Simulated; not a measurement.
# CeAu3B, PBE: a self-consistent calculation at fixed positions

Program: an electronic-structure code (development build), plane waves with its own PAW datasets. The cell is a known structure type with other elements put in, then strained and with its atoms displaced. It was generated, and needn't be a real material.

## Input

Lengths are in Å, energies in eV and positions fractional. Keys for the starting density, mixing and convergence are left out.

```yaml
crystal:
  lattice:
    - [4.290616, -0.002457, 0.047673]
    - [-0.002457, 4.231939, 0.010475]
    - [0.047673, 0.010475, 4.31087]
  atoms:
    - { symbol: Ce, position: [0.919276, 0.022678, 0.018599] }
    - { symbol: Au, position: [0.978156, 0.516589, 0.513893] }
    - { symbol: Au, position: [0.480156, 0.011215, 0.480176] }
    - { symbol: Au, position: [0.461494, 0.466067, 0.090156] }
    - { symbol: B, position: [0.479085, 0.494204, 0.506945] }
kpoints:
  mp_grid: { grid: [4, 4, 4], shift: [0.0, 0.0, 0.5] }
magnetization:
  spin_polarized: false
scf:
  occupations: { method: fermi_dirac }
  lower_state_search: "off"
hamiltonian:
  pseudopotentials: { kind: paw }
  xc: pbe
basis:
  ecutwfc: 420
```

## Result

- Free energy: -46176.9642 eV per cell, -9235.3928 eV per atom (its zero depends on the PAW datasets)
- Energy extrapolated to zero smearing: -46176.8382 eV per cell
- Valence electrons: 72
- k-points at the start of the run: 32
- Spin: not polarised

Electrons near each atom are the smooth valence density's integral over a sphere (radii in Å: Ce 1.40, Au 1.40, B 1.15). The spheres may overlap, only waves up to 11 Å⁻¹ are summed, and the values aren't ionic charges.

| Atom | Electrons |
|---|---|
| Ce 1 | 9.57 |
| Au 2 | 18.25 |
| Au 3 | 18.38 |
| Au 4 | 18.52 |
| B 5 | 3.84 |

Long-wave Fourier components of the smooth valence density, as its integral over the cell times exp(-iG·r), in electrons:

| h k l | d, Å | Re | Im |
|---|---|---|---|
| 0 0 1 | 4.310 | -11.8 | -9.26 |
| 1 0 0 | 4.290 | -10.1 | -0.04 |
| 0 1 0 | 4.232 | -9.25 | -3.73 |
| 1 0 1 | 3.075 | -5.84 | 8.13 |
| 0 1 1 | 3.027 | -5.37 | -0.05 |
| 1 -1 0 | 3.014 | -6.18 | -1.81 |
| 0 1 -1 | 3.012 | -2.10 | -6.18 |
| 1 1 0 | 3.011 | -7.27 | 6.03 |
| 1 0 -1 | 3.007 | -2.72 | -8.16 |
| 1 1 1 | 2.491 | 30.7 | 0.69 |
| 1 -1 1 | 2.484 | 28.5 | 1.04 |
| 1 -1 -1 | 2.456 | 27.4 | 11.0 |
| 1 1 -1 | 2.446 | 25.3 | 9.69 |
| 0 0 2 | 2.155 | 21.4 | -7.10 |

This state isn't known to be the ground state.
